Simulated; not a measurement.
# Al4C4Mg2, a composed functional: a self-consistent calculation at fixed positions

Program: an electronic-structure code (development build), plane waves with its own PAW datasets. The cell is strained, with displaced atoms. It was generated, and needn't be a real material.

## Input

Lengths are in Å, energies in eV and positions fractional. Keys for the starting density, mixing and convergence are left out.

```yaml
crystal:
  lattice:
    - [4.952916, 2.91363, -0.060032]
    - [-1.607946, 2.839107, -0.02141]
    - [3.247167, -0.024528, 5.657955]
  atoms:
    - { symbol: Al, position: [0.477871, 0.182278, 0.374028] }
    - { symbol: Al, position: [0.980767, 0.676845, 0.379798] }
    - { symbol: Al, position: [0.019315, 0.313991, 0.625] }
    - { symbol: Al, position: [0.522068, 0.815818, 0.630014] }
    - { symbol: C, position: [0.293822, 0.363947, 0.744525] }
    - { symbol: C, position: [0.80246, 0.864511, 0.727957] }
    - { symbol: C, position: [0.19728, 0.141337, 0.264833] }
    - { symbol: C, position: [0.703001, 0.627667, 0.270434] }
    - { symbol: Mg, position: [0.995797, 0.005486, 0.013801] }
    - { symbol: Mg, position: [0.503936, 0.496502, 0.998149] }
kpoints:
  mp_grid: { grid: [4, 6, 3], shift: [0.0, 0.5, 0.0] }
magnetization:
  spin_polarized: false
scf:
  occupations: { method: fermi_dirac }
  lower_state_search: "off"
hamiltonian:
  pseudopotentials: { kind: paw }
  xc:
    exchange: { pbe: { weight: 1.0, kappa: 0.854, mu: 0.2566 } }
    correlation: pbesol
basis:
  ecutwfc: 420
```

## Result

- Free energy: -7057.0256 eV per cell, -705.7026 eV per atom (its zero depends on the PAW datasets)
- Energy extrapolated to zero smearing: -7057.0256 eV per cell
- Valence electrons: 48
- k-points at the start of the run: 36
- Spin: not polarised

Electrons near each atom are the smooth valence density's integral over a sphere (radii in Å: Al 1.40, C 1.06, Mg 1.40). The spheres may overlap, only waves up to 11 Å⁻¹ are summed, and the values aren't ionic charges.

| Atom | Electrons |
|---|---|
| Al 1 | 3.27 |
| Al 2 | 3.52 |
| Al 3 | 3.39 |
| Al 4 | 3.36 |
| C 5 | 4.02 |
| C 6 | 4.11 |
| C 7 | 4.08 |
| C 8 | 4.07 |
| Mg 9 | 9.20 |
| Mg 10 | 9.17 |

Long-wave Fourier components of the smooth valence density, as its integral over the cell times exp(-iG·r), in electrons:

| h k l | d, Å | Re | Im |
|---|---|---|---|
| 0 0 1 | 5.676 | 10.8 | -0.57 |
| 1 0 0 | 5.169 | 0.32 | 0.41 |
| 1 0 1 | 5.083 | -0.13 | -0.83 |
| 1 0 -1 | 3.191 | -0.22 | 0.69 |
| 0 1 -1 | 3.146 | 0.10 | -0.15 |
| 1 0 2 | 3.130 | 0.18 | -1.14 |
| 0 1 0 | 3.125 | -0.18 | -0.57 |
| 2 0 1 | 2.872 | 8.13 | -0.49 |
| 1 1 0 | 2.857 | 7.91 | -0.14 |
| 0 0 2 | 2.838 | 4.32 | -0.82 |
| 1 -1 1 | 2.817 | 8.36 | -0.34 |
| 2 0 0 | 2.585 | 7.32 | -0.06 |
| 1 1 -1 | 2.574 | 20.8 | 0.57 |
| 2 0 2 | 2.542 | 20.6 | -1.06 |

This state isn't known to be the ground state.
